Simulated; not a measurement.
# LaBi2P4I, PBE: a self-consistent calculation at fixed positions

Program: an electronic-structure code (development build), plane waves with its own PAW datasets. The cell is a known structure type with other elements put in, then strained and with its atoms displaced. It was generated, and needn't be a real material.

## Input

Lengths are in Å, energies in eV and positions fractional. Keys for the starting density, mixing and convergence are left out.

```yaml
crystal:
  lattice:
    - [4.368497, 0.006276, 0.006377]
    - [0.006276, 4.379446, 0.001762]
    - [0.015389, 0.004252, 10.566428]
  atoms:
    - { symbol: La, position: [0.967262, 0.014508, 0.001268] }
    - { symbol: Bi, position: [0.488018, 0.455013, 0.720268] }
    - { symbol: Bi, position: [0.444221, 0.460974, 0.258365] }
    - { symbol: P, position: [0.45535, 0.982209, 0.835776] }
    - { symbol: P, position: [0.01294, 0.402121, 0.82042] }
    - { symbol: P, position: [0.518492, 0.024238, 0.158408] }
    - { symbol: P, position: [0.99778, 0.520107, 0.150198] }
    - { symbol: I, position: [0.005597, 0.95102, 0.51664] }
kpoints:
  mp_grid: { grid: [4, 4, 2], shift: [0.0, 0.0, 0.5] }
magnetization:
  spin_polarized: false
scf:
  occupations: { method: fermi_dirac }
  lower_state_search: "off"
hamiltonian:
  pseudopotentials: { kind: paw }
  xc: pbe
basis:
  ecutwfc: 420
```

## Result

- Free energy: -41573.4696 eV per cell, -5196.6837 eV per atom (its zero depends on the PAW datasets)
- Energy extrapolated to zero smearing: -41573.3876 eV per cell
- Valence electrons: 78
- k-points at the start of the run: 16
- Spin: not polarised

Electrons near each atom are the smooth valence density's integral over a sphere (radii in Å: La 1.40, Bi 1.40, P 1.39, I 1.40). The spheres may overlap, only waves up to 11 Å⁻¹ are summed, and the values aren't ionic charges.

| Atom | Electrons |
|---|---|
| La 1 | 8.62 |
| Bi 2 | 13.08 |
| Bi 3 | 13.23 |
| P 4 | 4.71 |
| P 5 | 4.81 |
| P 6 | 4.95 |
| P 7 | 4.87 |
| I 8 | 15.05 |

Long-wave Fourier components of the smooth valence density, as its integral over the cell times exp(-iG·r), in electrons:

| h k l | d, Å | Re | Im |
|---|---|---|---|
| 0 0 1 | 10.566 | 0.03 | 1.90 |
| 0 0 2 | 5.283 | -7.68 | -6.91 |
| 0 1 0 | 4.379 | -0.91 | -3.75 |
| 1 0 0 | 4.369 | -0.90 | -4.27 |
| 0 1 1 | 4.047 | -1.99 | -2.60 |
| 0 1 -1 | 4.045 | -4.21 | -6.04 |
| 1 0 1 | 4.041 | -5.57 | 2.81 |
| 1 0 -1 | 4.033 | -2.69 | 0.55 |
| 0 0 3 | 3.522 | -8.88 | 3.12 |
| 0 1 2 | 3.373 | 32.2 | 8.54 |
| 1 0 2 | 3.372 | 32.8 | 4.18 |
| 0 1 -2 | 3.370 | 30.7 | 7.45 |
| 1 0 -2 | 3.362 | 30.8 | 4.82 |
| 1 1 0 | 3.097 | 21.3 | 9.74 |

This state isn't known to be the ground state.
